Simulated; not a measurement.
# Tl4Al, r2SCAN: a self-consistent calculation at fixed positions

Program: an electronic-structure code (development build), plane waves with its own PAW datasets. The cell is a known structure type with other elements put in, then strained and with its atoms displaced. It was generated, and needn't be a real material.

## Input

Lengths are in Å, energies in eV and positions fractional. Keys for the starting density, mixing and convergence are left out.

```yaml
crystal:
  lattice:
    - [0.10809, 0.100947, 4.547022]
    - [3.680275, -3.709528, 2.279282]
    - [3.444168, 3.581511, -2.104631]
  atoms:
    - { symbol: Tl, position: [0.420686, 0.838581, 0.629508] }
    - { symbol: Tl, position: [0.171253, 0.403789, 0.778986] }
    - { symbol: Tl, position: [0.559813, 0.211123, 0.405611] }
    - { symbol: Tl, position: [0.770348, 0.609169, 0.198002] }
    - { symbol: Al, position: [0.034035, 0.959725, 0.985756] }
kpoints:
  mp_grid: { grid: [5, 4, 4], shift: [0.0, 0.5, 0.0] }
magnetization:
  spin_polarized: false
scf:
  occupations: { method: fermi_dirac, width: 0.0558 }
  lower_state_search: "off"
hamiltonian:
  pseudopotentials: { kind: paw }
  xc: r2scan
basis:
  ecutwfc: 500
```

## Result

- Free energy: -46372.9825 eV per cell, -9274.5965 eV per atom (its zero depends on the PAW datasets)
- Energy extrapolated to zero smearing: -46372.9701 eV per cell
- Valence electrons: 55
- k-points at the start of the run: 40
- Spin: not polarised

Electrons near each atom are the smooth valence density's integral over a sphere (radii in Å: Tl 1.40, Al 1.40). The spheres may overlap, only waves up to 11 Å⁻¹ are summed, and the values aren't ionic charges.

| Atom | Electrons |
|---|---|
| Tl 1 | 11.41 |
| Tl 2 | 11.38 |
| Tl 3 | 11.36 |
| Tl 4 | 11.35 |
| Al 5 | 1.81 |

Long-wave Fourier components of the smooth valence density, as its integral over the cell times exp(-iG·r), in electrons:

| h k l | d, Å | Re | Im |
|---|---|---|---|
| 0 1 0 | 5.220 | -6.83 | -0.14 |
| 0 0 1 | 5.031 | -8.62 | 2.21 |
| 1 0 0 | 3.948 | -9.53 | -0.24 |
| 1 1 0 | 3.916 | -12.4 | -2.06 |
| 1 1 -1 | 3.791 | -4.54 | 0.21 |
| 1 0 -1 | 3.744 | -6.33 | -0.67 |
| 0 1 -1 | 3.691 | -7.10 | 1.40 |
| 0 1 1 | 3.557 | -7.03 | 4.31 |
| 1 0 1 | 2.712 | 24.0 | 2.50 |
| 1 -1 0 | 2.707 | -4.82 | -1.19 |
| 1 2 0 | 2.676 | 23.2 | -1.52 |
| 1 1 1 | 2.674 | -1.53 | -3.45 |
| 1 2 -1 | 2.661 | -7.67 | 1.75 |
| 1 -1 -1 | 2.613 | 22.7 | 5.43 |

This state isn't known to be the ground state.
